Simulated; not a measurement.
# KErS2, revPBE with spin-orbit coupling: a self-consistent calculation at fixed positions

Program: an electronic-structure code (development build), plane waves with its own PAW datasets. The cell is strained, with displaced atoms. It was generated, and needn't be a real material.

## Input

Lengths are in Å, energies in eV and positions fractional. Keys for the starting density, mixing and convergence are left out.

```yaml
crystal:
  lattice:
    - [1.920604, 3.385325, -0.011086]
    - [-1.972367, 3.41521, -0.041846]
    - [-1.89897, 1.092585, 7.070377]
  atoms:
    - { symbol: K, position: [0.033648, 0.084121, 0.958587] }
    - { symbol: Er, position: [0.486567, 0.038042, 0.515426], spin: 3, spin_axis: [-0.25655, 0.14761, 0.95519] }
    - { symbol: S, position: [0.239866, 0.540078, 0.70426] }
    - { symbol: S, position: [0.761464, 0.445441, 0.322301] }
kpoints:
  mp_grid: { grid: [5, 6, 3], shift: [0.5, 0.5, 0.0] }
magnetization:
  noncollinear: true
  spin_orbit: true
scf:
  occupations: { method: fermi_dirac }
hamiltonian:
  pseudopotentials: { kind: paw_fr }
  xc: revpbe
basis:
  ecutwfc: 420
```

## Result

- Free energy: -15465.8761 eV per cell, -3866.4690 eV per atom (its zero depends on the PAW datasets)
- Energy extrapolated to zero smearing: -15465.8608 eV per cell
- Valence electrons: 43
- k-points at the start of the run: 90
- Spin: spinor wavefunctions
- Total spin moment of the cell: about (-1.4, -0.7, 2.1) μB

Electrons near each atom are the smooth valence density's integral over a sphere (radii in Å: K 1.40, Er 1.40, S 1.32). The spheres may overlap, only waves up to 11 Å⁻¹ are summed, and the values aren't ionic charges. The spin moments are the program's own, under a smooth weight round each atom that overlaps its neighbours', so an atom can show some of a neighbour's spin and they needn't add up to the total.

| Atom | Electrons | Spin moment (x, y, z), μB |
|---|---|---|
| K 1 | 7.93 | 0.00, 0.00, 0.00 |
| Er 2 | 20.04 | -1.32, -0.60, 1.97 |
| S 3 | 5.57 | -0.02, -0.01, 0.03 |
| S 4 | 5.46 | -0.03, -0.01, 0.04 |

Long-wave Fourier components of the smooth valence density, as its integral over the cell times exp(-iG·r), in electrons:

| h k l | d, Å | Re | Im |
|---|---|---|---|
| 0 0 1 | 7.093 | -16.2 | 4.24 |
| 0 0 2 | 3.547 | 15.5 | 0.66 |
| 1 1 0 | 3.365 | -9.62 | -1.29 |
| 0 1 1 | 3.346 | -8.67 | 3.56 |
| 1 0 0 | 3.318 | -9.41 | -2.49 |
| 0 1 0 | 3.259 | 13.5 | -6.64 |
| 1 1 1 | 3.224 | 13.3 | -6.01 |
| 1 0 -1 | 3.195 | 13.8 | -0.18 |
| 1 1 -1 | 2.885 | 20.8 | -4.36 |
| 1 0 1 | 2.846 | 23.2 | -0.36 |
| 0 1 2 | 2.838 | 21.8 | -6.41 |
| 0 1 -1 | 2.685 | -7.36 | -0.92 |
| 1 1 2 | 2.636 | -6.01 | 3.26 |
| 1 0 -2 | 2.628 | -6.79 | -6.14 |

This state isn't known to be the ground state. An open f shell has many self-consistent states, and a run often ends in a higher one.
